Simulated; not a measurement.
# Ru6Cd2, r2SCAN: a self-consistent calculation at fixed positions

Program: an electronic-structure code (development build), plane waves with its own PAW datasets. The cell is a known structure type with other elements put in, then strained and with its atoms displaced. It was generated, and needn't be a real material.

## Input

Lengths are in Å, energies in eV and positions fractional. Keys for the starting density, mixing and convergence are left out.

```yaml
crystal:
  lattice:
    - [-0.056629, -0.098195, 6.245811]
    - [4.779944, -3.537182, 3.133094]
    - [4.935698, 3.678202, -3.22619]
  atoms:
    - { symbol: Ru, position: [0.031464, 0.5381, 0.538195] }
    - { symbol: Ru, position: [0.578978, 0.95629, 0.578097] }
    - { symbol: Ru, position: [0.039126, 0.958775, 0.486084] }
    - { symbol: Ru, position: [0.464912, 0.523472, 0.002706] }
    - { symbol: Ru, position: [0.014433, 0.49172, 0.067893] }
    - { symbol: Cd, position: [0.550375, 0.004558, 0.03694] }
    - { symbol: Cd, position: [0.059756, 0.950833, 0.995653] }
    - { symbol: Ru, position: [0.512169, 0.470394, 0.545554] }
kpoints:
  mp_grid: { grid: [4, 3, 3], shift: [0.0, 0.5, 0.0] }
magnetization:
  spin_polarized: false
scf:
  occupations: { method: fermi_dirac, width: 0.06 }
  lower_state_search: "off"
hamiltonian:
  pseudopotentials: { kind: paw }
  xc: r2scan
basis:
  ecutwfc: 500
```

## Result

- Free energy: -51860.4875 eV per cell, -6482.5609 eV per atom (its zero depends on the PAW datasets)
- Energy extrapolated to zero smearing: -51860.3444 eV per cell
- Valence electrons: 136
- k-points at the start of the run: 19
- Spin: not polarised

Electrons near each atom are the smooth valence density's integral over a sphere (radii in Å: Ru 1.40, Cd 1.40). The spheres may overlap, only waves up to 11 Å⁻¹ are summed, and the values aren't ionic charges.

| Atom | Electrons |
|---|---|
| Ru 1 | 14.50 |
| Ru 2 | 14.48 |
| Ru 3 | 14.50 |
| Ru 4 | 14.51 |
| Ru 5 | 14.45 |
| Cd 6 | 18.51 |
| Cd 7 | 18.57 |
| Ru 8 | 14.46 |

Long-wave Fourier components of the smooth valence density, as its integral over the cell times exp(-iG·r), in electrons:

| h k l | d, Å | Re | Im |
|---|---|---|---|
| 0 0 1 | 5.816 | 8.72 | 2.96 |
| 0 1 0 | 5.663 | 6.74 | 14.2 |
| 1 0 -1 | 5.295 | -1.22 | 2.51 |
| 1 1 0 | 5.209 | 2.49 | 16.5 |
| 0 1 1 | 4.856 | 6.79 | -0.82 |
| 1 1 -1 | 4.766 | 1.24 | -6.56 |
| 1 0 0 | 4.621 | 0.83 | -3.45 |
| 0 1 -1 | 3.556 | 10.2 | -1.05 |
| 1 0 -2 | 3.458 | -2.66 | -15.2 |
| 1 1 1 | 3.356 | -1.25 | -0.16 |
| 1 2 0 | 3.348 | -1.63 | 2.23 |
| 1 -1 -1 | 3.339 | -2.85 | -1.99 |
| 2 1 -1 | 3.121 | 5.37 | -13.3 |
| 1 1 -2 | 3.011 | 3.34 | -11.7 |

This state isn't known to be the ground state.
